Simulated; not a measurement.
# NaF6P, r2SCAN: a self-consistent calculation at fixed positions

Program: an electronic-structure code (development build), plane waves with its own PAW datasets. The cell is a slab in vacuum. It was generated, and needn't be a real material.

## Input

Lengths are in Å, energies in eV and positions fractional. Keys for the starting density, mixing and convergence are left out.

```yaml
crystal:
  lattice:
    - [5.310085, 0.0, 0.0]
    - [2.646651, -4.596927, 0.0]
    - [0.0, 0.0, 20.46740749]
  atoms:
    - { symbol: Na, position: [0.706853, 0.696485, 0.52090015] }
    - { symbol: F, position: [0.508688, 0.496547, 0.58243442] }
    - { symbol: F, position: [0.30915, 0.896358, 0.45923904] }
    - { symbol: F, position: [0.898057, 0.894728, 0.45803183] }
    - { symbol: F, position: [0.099494, 0.50567, 0.58470559] }
    - { symbol: F, position: [0.904085, 0.298288, 0.45746851] }
    - { symbol: F, position: [0.505285, 0.096551, 0.58400573] }
    - { symbol: P, position: [0.034524, 0.036023, 0.41529441] }
kpoints:
  mp_grid: { grid: [4, 4, 1], shift: [0.0, 0.0, 0.0] }
magnetization:
  spin_polarized: false
scf:
  occupations: { method: gaussian, width: 0.1683 }
  lower_state_search: "off"
hamiltonian:
  pseudopotentials: { kind: paw }
  xc: r2scan
efield:
  axis: 3
  dipole_correction: true
  amplitude: -0.209
basis:
  ecutwfc: 500
```

## Result

- Free energy: -7100.3730 eV per cell, -887.5466 eV per atom (its zero depends on the PAW datasets)
- Energy extrapolated to zero smearing: -7100.3005 eV per cell
- Valence electrons: 56
- k-points at the start of the run: 10
- Spin: not polarised

Electrons near each atom are the smooth valence density's integral over a sphere (radii in Å: Na 1.40, F 0.96, P 1.39). The spheres may overlap, only waves up to 11 Å⁻¹ are summed, and the values aren't ionic charges.

| Atom | Electrons |
|---|---|
| Na 1 | 8.47 |
| F 2 | 6.44 |
| F 3 | 6.88 |
| F 4 | 6.89 |
| F 5 | 6.44 |
| F 6 | 6.94 |
| F 7 | 6.44 |
| P 8 | 8.92 |

Long-wave Fourier components of the smooth valence density, as its integral over the cell times exp(-iG·r), in electrons:

| h k l | d, Å | Re | Im |
|---|---|---|---|
| 0 0 1 | 20.467 | -51.2 | 4.08 |
| 0 0 2 | 10.234 | 38.4 | -6.33 |
| 0 0 3 | 6.822 | -21.3 | 5.49 |
| 0 0 4 | 5.117 | 4.75 | -1.33 |
| 1 0 0 | 4.602 | 1.29 | 5.01 |
| 0 1 0 | 4.597 | 1.04 | 4.71 |
| 1 1 0 | 4.595 | -2.06 | -4.15 |
| 1 0 1 | 4.490 | -0.76 | -12.9 |
| 1 0 -1 | 4.490 | -2.27 | 2.11 |
| 0 1 1 | 4.485 | -0.41 | -12.7 |
| 0 1 -1 | 4.485 | -2.20 | 2.39 |
| 1 1 1 | 4.483 | -3.30 | -0.76 |
| 1 1 -1 | 4.483 | 7.43 | 10.2 |
| 1 0 2 | 4.197 | 0.99 | 19.4 |

This state isn't known to be the ground state.
